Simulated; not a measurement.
# CuReS2, r2SCAN: a self-consistent calculation at fixed positions

Program: an electronic-structure code (development build), plane waves with its own PAW datasets. The cell is a known structure type with other elements put in, then strained and with its atoms displaced. It was generated, and needn't be a real material.

## Input

Lengths are in Å, energies in eV and positions fractional. Keys for the starting density, mixing and convergence are left out.

```yaml
crystal:
  lattice:
    - [1.703174, 2.984552, -0.027517]
    - [-1.701767, 2.98374, -0.001727]
    - [-0.050812, -2.022388, 6.638342]
  atoms:
    - { symbol: Cu, position: [0.145641, 0.195779, 0.462957] }
    - { symbol: Re, position: [0.006491, 0.027303, 0.003121] }
    - { symbol: S, position: [0.270073, 0.294868, 0.818248] }
    - { symbol: S, position: [0.731531, 0.707038, 0.201484] }
kpoints:
  mp_grid: { grid: [6, 6, 3], shift: [0.0, 0.0, 0.0] }
magnetization:
  spin_polarized: false
scf:
  occupations: { method: tetrahedron }
  lower_state_search: "off"
hamiltonian:
  pseudopotentials: { kind: paw }
  xc: r2scan
basis:
  ecutwfc: 500
```

## Result

- Free energy: -19323.1583 eV per cell, -4830.7896 eV per atom (its zero depends on the PAW datasets)
- Valence electrons: 46
- k-points at the start of the run: 56
- Spin: not polarised

Electrons near each atom are the smooth valence density's integral over a sphere (radii in Å: Cu 1.40, Re 1.40, S 1.32). The spheres may overlap, only waves up to 11 Å⁻¹ are summed, and the values aren't ionic charges.

| Atom | Electrons |
|---|---|
| Cu 1 | 18.23 |
| Re 2 | 14.10 |
| S 3 | 5.78 |
| S 4 | 5.75 |

Long-wave Fourier components of the smooth valence density, as its integral over the cell times exp(-iG·r), in electrons:

| h k l | d, Å | Re | Im |
|---|---|---|---|
| 0 0 1 | 6.628 | -0.67 | -4.57 |
| 0 0 2 | 3.314 | 18.2 | 6.99 |
| 1 1 -1 | 2.955 | 18.6 | 8.43 |
| 0 1 0 | 2.928 | 11.4 | -15.0 |
| 1 0 0 | 2.918 | 16.2 | -11.7 |
| 1 1 0 | 2.850 | -4.49 | -13.6 |
| 1 0 -1 | 2.849 | -2.67 | 12.5 |
| 0 1 -1 | 2.828 | 1.45 | 12.6 |
| 1 1 -2 | 2.570 | -1.30 | -7.67 |
| 0 1 1 | 2.550 | 2.33 | 9.80 |
| 1 0 1 | 2.522 | -0.55 | 7.81 |
| 1 0 -2 | 2.394 | 6.86 | -13.0 |
| 1 1 1 | 2.376 | 8.16 | 10.9 |
| 0 1 -2 | 2.363 | 3.08 | -13.8 |

This state isn't known to be the ground state.
